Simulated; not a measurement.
# Ge2Cd2I4, a composed functional: a self-consistent calculation at fixed positions

Program: an electronic-structure code (development build), plane waves with its own PAW datasets. The cell is a known structure type with other elements put in, then strained and with its atoms displaced. It was generated, and needn't be a real material.

## Input

Lengths are in Å, energies in eV and positions fractional. Keys for the starting density, mixing and convergence are left out.

```yaml
crystal:
  lattice:
    - [0.103766, 6.6373, 0.008877]
    - [6.70198, 0.103766, -0.050314]
    - [3.45007, 3.362206, -6.266503]
  atoms:
    - { symbol: Ge, position: [0.491488, 0.460422, 0.012745] }
    - { symbol: Ge, position: [0.238455, 0.782378, 0.495694] }
    - { symbol: Cd, position: [0.983866, 0.98084, 0.022302] }
    - { symbol: Cd, position: [0.756857, 0.300538, 0.475176] }
    - { symbol: I, position: [0.393211, 0.403336, 0.727084] }
    - { symbol: I, position: [0.610352, 0.115486, 0.230348] }
    - { symbol: I, position: [0.880075, 0.866985, 0.729799] }
    - { symbol: I, position: [0.120351, 0.584185, 0.256919] }
kpoints:
  mp_grid: { grid: [3, 3, 3], shift: [0.0, 0.0, 0.0] }
magnetization:
  spin_polarized: false
scf:
  occupations: { method: fermi_dirac, width: 0.0114 }
  lower_state_search: "off"
hamiltonian:
  pseudopotentials: { kind: paw }
  xc: { exchange: slater, correlation: pbe }
basis:
  ecutwfc: 420
```

## Result

- Free energy: -53662.4918 eV per cell, -6707.8115 eV per atom (its zero depends on the PAW datasets)
- Energy extrapolated to zero smearing: -53662.4893 eV per cell
- Valence electrons: 136
- k-points at the start of the run: 14
- Spin: not polarised

Electrons near each atom are the smooth valence density's integral over a sphere (radii in Å: Ge 1.40, Cd 1.40, I 1.40). The spheres may overlap, only waves up to 11 Å⁻¹ are summed, and the values aren't ionic charges.

| Atom | Electrons |
|---|---|
| Ge 1 | 12.77 |
| Ge 2 | 12.78 |
| Cd 3 | 18.73 |
| Cd 4 | 18.84 |
| I 5 | 15.04 |
| I 6 | 15.15 |
| I 7 | 15.07 |
| I 8 | 15.14 |

Long-wave Fourier components of the smooth valence density, as its integral over the cell times exp(-iG·r), in electrons:

| h k l | d, Å | Re | Im |
|---|---|---|---|
| 0 0 1 | 6.245 | -2.80 | -6.77 |
| 0 1 1 | 5.941 | 3.85 | 0.79 |
| 1 0 0 | 5.867 | 5.59 | 6.65 |
| 0 1 0 | 5.867 | -1.26 | -5.42 |
| 1 0 1 | 5.852 | 2.88 | -4.26 |
| 1 1 1 | 4.789 | -0.54 | 15.5 |
| 1 -1 0 | 4.642 | 1.20 | -7.92 |
| 1 1 2 | 3.816 | 62.3 | -47.1 |
| 1 1 0 | 3.785 | 48.2 | 46.2 |
| 1 -1 -1 | 3.748 | 44.6 | -41.7 |
| 1 -1 1 | 3.704 | 47.5 | 50.3 |
| 0 1 2 | 3.560 | 6.74 | -10.3 |
| 1 0 -1 | 3.531 | 0.80 | -0.37 |
| 1 0 2 | 3.522 | 4.70 | 5.70 |

This state isn't known to be the ground state.
